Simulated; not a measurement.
# Ti, a composed functional: a self-consistent calculation at fixed positions

Program: an electronic-structure code (development build), plane waves with its own PAW datasets. The system is an isolated atom, molecule or cluster in a periodic box.

## Input

Lengths are in Å, energies in eV and positions fractional. Keys for the starting density, mixing and convergence are left out.

```yaml
crystal:
  lattice:
    - [10.316428, 0.0, 0.0]
    - [0.0, 10.316428, 0.0]
    - [0.0, 0.0, 10.316428]
  atoms:
    - { symbol: Ti, position: [0.5, 0.5, 0.5], spin: 2.0 }
kpoints:
  mp_grid: { grid: [1, 1, 1], shift: [0, 0, 0] }
magnetization:
  spin_polarized: true
scf:
  occupations: { method: gaussian, width: 0.0644 }
hamiltonian:
  pseudopotentials: { kind: paw }
  xc:
    exchange: pbe
    correlation: pbe
    exx: { coeff: 0.36, omega: 0.281 }
basis:
  ecutwfc: 420
```

## Result

- Free energy: -2495.1612 eV per cell, -2495.1612 eV per atom (its zero depends on the PAW datasets)
- Energy extrapolated to zero smearing: -2495.1612 eV per cell
- Valence electrons: 12
- k-points at the start of the run: 1
- Spin: collinear
- Total spin moment of the cell: about 2.0 μB

Electrons near each atom are the smooth valence density's integral over a sphere (radii in Å: Ti 1.40). The spheres may overlap, only waves up to 11 Å⁻¹ are summed, and the values aren't ionic charges. The spin moments are the program's own, from other spheres that don't overlap.

| Atom | Electrons | Spin moment, μB |
|---|---|---|
| Ti 1 | 10.28 | 2.00 |

Long-wave Fourier components of the smooth valence density, as its integral over the cell times exp(-iG·r), in electrons:

| h k l | d, Å | Re | Im |
|---|---|---|---|
| 0 0 1 | 10.316 | -11.3 | 0.00 |
| 0 1 0 | 10.316 | -11.3 | 0.00 |
| 1 0 0 | 10.316 | -11.3 | 0.00 |
| 0 1 1 | 7.295 | 10.6 | 0.00 |
| 0 1 -1 | 7.295 | 10.6 | 0.00 |
| 1 0 1 | 7.295 | 10.6 | 0.00 |
| 1 0 -1 | 7.295 | 10.6 | 0.00 |
| 1 1 0 | 7.295 | 10.6 | 0.00 |
| 1 -1 0 | 7.295 | 10.6 | 0.00 |
| 1 1 1 | 5.956 | -10.1 | 0.00 |
| 1 1 -1 | 5.956 | -10.1 | 0.00 |
| 1 -1 1 | 5.956 | -10.1 | 0.00 |
| 1 -1 -1 | 5.956 | -10.1 | 0.00 |
| 0 0 2 | 5.158 | 9.63 | 0.00 |

This state isn't known to be the ground state.
